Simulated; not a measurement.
# Ce4Sn2Zn9K, PBEsol: a self-consistent calculation at fixed positions

Program: an electronic-structure code (development build), plane waves with its own PAW datasets. The cell is a crystal's, with a point defect. It was generated, and needn't be a real material.

## Input

Lengths are in Å, energies in eV and positions fractional. Keys for the starting density, mixing and convergence are left out.

```yaml
crystal:
  lattice:
    - [4.543913, 0.008539, -0.004922]
    - [2.256186, -8.394652, 0.004156]
    - [0.009946, 0.007241, -9.219814]
  atoms:
    - { symbol: Ce, position: [0.796221, 0.410924, 0.750717] }
    - { symbol: Ce, position: [0.208866, 0.586473, 0.255385] }
    - { symbol: Ce, position: [0.997775, 0.002378, 0.000637] }
    - { symbol: Ce, position: [0.004235, 0.001924, 0.497084] }
    - { symbol: Sn, position: [0.446732, 0.111706, 0.748056] }
    - { symbol: Sn, position: [0.568083, 0.888865, 0.246517] }
    - { symbol: Zn, position: [0.178826, 0.629916, 0.892478] }
    - { symbol: Zn, position: [0.817734, 0.372095, 0.393664] }
    - { symbol: Zn, position: [0.813589, 0.370401, 0.10984] }
    - { symbol: Zn, position: [0.183449, 0.629901, 0.607356] }
    - { symbol: Zn, position: [0.349058, 0.312874, 0.985811] }
    - { symbol: Zn, position: [0.64775, 0.6888, 0.484001] }
    - { symbol: Zn, position: [0.652316, 0.690158, 0.018849] }
    - { symbol: K, position: [0.342541, 0.311498, 0.518926] }
    - { symbol: Zn, position: [0.59922, 0.793933, 0.75307] }
    - { symbol: Zn, position: [0.411354, 0.204984, 0.246569] }
kpoints:
  mp_grid: { grid: [4, 2, 2], shift: [0.5, 0.0, 0.0] }
magnetization:
  spin_polarized: false
scf:
  occupations: { method: fermi_dirac, width: 0.0195 }
  lower_state_search: "off"
hamiltonian:
  pseudopotentials: { kind: paw }
  xc: pbesol
basis:
  ecutwfc: 420
```

## Result

- Free energy: -68883.9378 eV per cell, -4305.2461 eV per atom (its zero depends on the PAW datasets)
- Energy extrapolated to zero smearing: -68883.9173 eV per cell
- Valence electrons: 193
- k-points at the start of the run: 8
- Spin: not polarised

Electrons near each atom are the smooth valence density's integral over a sphere (radii in Å: Ce 1.40, Sn 1.40, Zn 1.40, K 1.40). The spheres may overlap, only waves up to 11 Å⁻¹ are summed, and the values aren't ionic charges.

| Atom | Electrons |
|---|---|
| Ce 1 | 9.30 |
| Ce 2 | 9.30 |
| Ce 3 | 9.21 |
| Ce 4 | 9.24 |
| Sn 5 | 12.43 |
| Sn 6 | 12.39 |
| Zn 7 | 11.27 |
| Zn 8 | 11.34 |
| Zn 9 | 11.28 |
| Zn 10 | 11.32 |
| Zn 11 | 11.32 |
| Zn 12 | 11.33 |
| Zn 13 | 11.32 |
| K 14 | 8.30 |
| Zn 15 | 11.20 |
| Zn 16 | 11.24 |

Long-wave Fourier components of the smooth valence density, as its integral over the cell times exp(-iG·r), in electrons:

| h k l | d, Å | Re | Im |
|---|---|---|---|
| 0 0 1 | 9.220 | 3.29 | -0.79 |
| 0 1 0 | 8.399 | -18.1 | 2.72 |
| 0 1 -1 | 6.214 | 10.8 | -3.00 |
| 0 1 1 | 6.204 | -12.1 | -2.85 |
| 0 0 2 | 4.610 | 3.03 | -0.21 |
| 1 0 0 | 4.390 | -22.3 | 4.06 |
| 1 1 0 | 4.382 | -21.1 | -1.81 |
| 0 2 0 | 4.199 | -20.7 | -2.55 |
| 0 1 -2 | 4.044 | -14.1 | 4.03 |
| 0 1 2 | 4.038 | -15.0 | 2.41 |
| 1 0 1 | 3.968 | 6.50 | -1.29 |
| 1 1 1 | 3.960 | -8.88 | 3.33 |
| 1 0 -1 | 3.960 | -11.5 | -2.42 |
| 1 1 -1 | 3.955 | 4.23 | 3.85 |

This state isn't known to be the ground state.
